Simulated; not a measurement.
# WBa3F6, a composed functional: a self-consistent calculation at fixed positions

Program: an electronic-structure code (development build), plane waves with its own PAW datasets. The cell is a known structure type with other elements put in, then strained and with its atoms displaced. It was generated, and needn't be a real material.

## Input

Lengths are in Å, energies in eV and positions fractional. Keys for the starting density, mixing and convergence are left out.

```yaml
crystal:
  lattice:
    - [0.002147, 4.587929, 4.589156]
    - [4.586518, 0.000381, 4.590922]
    - [4.585483, 4.58866, 0.001416]
  atoms:
    - { symbol: W, position: [0.00061, 0.994693, 0.996243] }
    - { symbol: Ba, position: [0.24869, 0.245974, 0.251127] }
    - { symbol: Ba, position: [0.757768, 0.748416, 0.751639] }
    - { symbol: Ba, position: [0.511506, 0.493918, 0.495147] }
    - { symbol: F, position: [0.799718, 0.197967, 0.204253] }
    - { symbol: F, position: [0.19649, 0.795896, 0.207645] }
    - { symbol: F, position: [0.201142, 0.797832, 0.799799] }
    - { symbol: F, position: [0.794629, 0.201776, 0.801309] }
    - { symbol: F, position: [0.201088, 0.204128, 0.799956] }
    - { symbol: F, position: [0.797746, 0.798942, 0.208622] }
kpoints:
  mp_grid: { grid: [4, 4, 4], shift: [0.0, 0.0, 0.0] }
magnetization:
  spin_polarized: false
scf:
  occupations: { method: methfessel_paxton, width: 0.0484 }
  lower_state_search: "off"
hamiltonian:
  pseudopotentials: { kind: paw }
  xc:
    exchange: { pbe: { weight: 1.0, kappa: 0.581, mu: 0.1193 } }
    correlation: pbe
basis:
  ecutwfc: 420
```

## Result

- Free energy: -32558.1542 eV per cell, -3255.8154 eV per atom (its zero depends on the PAW datasets)
- Energy extrapolated to zero smearing: -32558.1529 eV per cell
- Valence electrons: 86
- k-points at the start of the run: 36
- Spin: not polarised

Electrons near each atom are the smooth valence density's integral over a sphere (radii in Å: W 1.40, Ba 1.40, F 0.96). The spheres may overlap, only waves up to 11 Å⁻¹ are summed, and the values aren't ionic charges.

| Atom | Electrons |
|---|---|
| W 1 | 14.42 |
| Ba 2 | 7.36 |
| Ba 3 | 7.36 |
| Ba 4 | 7.45 |
| F 5 | 6.76 |
| F 6 | 6.77 |
| F 7 | 6.81 |
| F 8 | 6.78 |
| F 9 | 6.76 |
| F 10 | 6.79 |

Long-wave Fourier components of the smooth valence density, as its integral over the cell times exp(-iG·r), in electrons:

| h k l | d, Å | Re | Im |
|---|---|---|---|
| 1 1 1 | 5.299 | 15.4 | 0.48 |
| 0 1 0 | 5.298 | 15.9 | 0.14 |
| 0 0 1 | 5.296 | 15.4 | -0.21 |
| 1 0 0 | 5.295 | 16.3 | 0.55 |
| 1 1 0 | 4.589 | 19.1 | 0.75 |
| 1 0 1 | 4.588 | 19.1 | -0.20 |
| 0 1 1 | 4.585 | 19.2 | 0.14 |
| 0 1 -1 | 3.245 | 12.0 | 0.11 |
| 1 2 1 | 3.245 | 12.4 | 1.31 |
| 2 1 1 | 3.245 | 12.4 | -0.27 |
| 1 1 2 | 3.244 | 12.2 | 0.21 |
| 1 -1 0 | 3.243 | 12.3 | -0.91 |
| 1 0 -1 | 3.243 | 12.2 | -0.46 |
| 2 2 1 | 2.768 | 2.39 | 1.12 |

This state isn't known to be the ground state.
